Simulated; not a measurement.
# Sb4Cl4Hg6, PBE: a self-consistent calculation at fixed positions

Program: an electronic-structure code (development build), plane waves with its own PAW datasets. The cell is a known structure type with other elements put in, then strained and with its atoms displaced. It was generated, and needn't be a real material.

## Input

Lengths are in Å, energies in eV and positions fractional. Keys for the starting density, mixing and convergence are left out.

```yaml
crystal:
  lattice:
    - [-4.605245, 4.607788, 4.601828]
    - [4.596272, -4.613053, 4.59812]
    - [4.609879, 4.617687, -4.607093]
  atoms:
    - { symbol: Sb, position: [0.55614, 0.529564, 0.536944] }
    - { symbol: Sb, position: [0.461322, 0.977146, 0.931471] }
    - { symbol: Sb, position: [0.980168, 0.525538, 0.002971] }
    - { symbol: Sb, position: [0.058934, 0.994732, 0.51587] }
    - { symbol: Cl, position: [0.046128, 0.031761, 0.03351] }
    - { symbol: Cl, position: [0.492525, 0.009621, 0.440803] }
    - { symbol: Cl, position: [0.442061, 0.507868, 0.993101] }
    - { symbol: Cl, position: [0.006624, 0.45963, 0.493787] }
    - { symbol: Hg, position: [0.272825, 0.557973, 0.306891] }
    - { symbol: Hg, position: [0.73725, 0.944088, 0.181482] }
    - { symbol: Hg, position: [0.334982, 0.27992, 0.58192] }
    - { symbol: Hg, position: [0.19564, 0.753849, 0.929362] }
    - { symbol: Hg, position: [0.537307, 0.303695, 0.247399] }
    - { symbol: Hg, position: [0.935888, 0.211126, 0.738829] }
kpoints:
  mp_grid: { grid: [3, 3, 3], shift: [0.5, 0.5, 0.5] }
magnetization:
  spin_polarized: false
scf:
  occupations: { method: fermi_dirac }
  lower_state_search: "off"
hamiltonian:
  pseudopotentials: { kind: paw }
  xc: pbe
basis:
  ecutwfc: 420
```

## Result

- Free energy: -113132.1988 eV per cell, -8080.8713 eV per atom (its zero depends on the PAW datasets)
- Energy extrapolated to zero smearing: -113132.0467 eV per cell
- Valence electrons: 208
- k-points at the start of the run: 14
- Spin: not polarised

Electrons near each atom are the smooth valence density's integral over a sphere (radii in Å: Sb 1.40, Cl 1.28, Hg 1.40). The spheres may overlap, only waves up to 11 Å⁻¹ are summed, and the values aren't ionic charges.

| Atom | Electrons |
|---|---|
| Sb 1 | 13.54 |
| Sb 2 | 13.45 |
| Sb 3 | 13.33 |
| Sb 4 | 13.26 |
| Cl 5 | 6.15 |
| Cl 6 | 6.16 |
| Cl 7 | 6.17 |
| Cl 8 | 6.15 |
| Hg 9 | 18.68 |
| Hg 10 | 18.57 |
| Hg 11 | 18.96 |
| Hg 12 | 19.00 |
| Hg 13 | 18.80 |
| Hg 14 | 18.66 |

Long-wave Fourier components of the smooth valence density, as its integral over the cell times exp(-iG·r), in electrons:

| h k l | d, Å | Re | Im |
|---|---|---|---|
| 0 0 1 | 6.520 | 0.33 | -10.6 |
| 0 1 -1 | 6.518 | 3.00 | 25.0 |
| 1 0 -1 | 6.514 | 1.09 | -21.8 |
| 1 -1 0 | 6.513 | -0.90 | 12.9 |
| 1 0 0 | 6.511 | -7.65 | -27.1 |
| 0 1 0 | 6.501 | -4.10 | -17.4 |
| 1 -1 1 | 4.613 | -43.7 | -1.59 |
| 1 -1 -1 | 4.603 | -49.8 | 5.42 |
| 1 1 -1 | 4.600 | -52.2 | 3.00 |
| 0 1 -2 | 3.767 | 23.4 | 31.0 |
| 1 0 -2 | 3.764 | -16.0 | -24.5 |
| 1 1 -2 | 3.763 | -17.9 | -33.3 |
| 1 -2 1 | 3.762 | -12.0 | -30.0 |
| 1 0 1 | 3.762 | 20.5 | 29.8 |

This state isn't known to be the ground state.
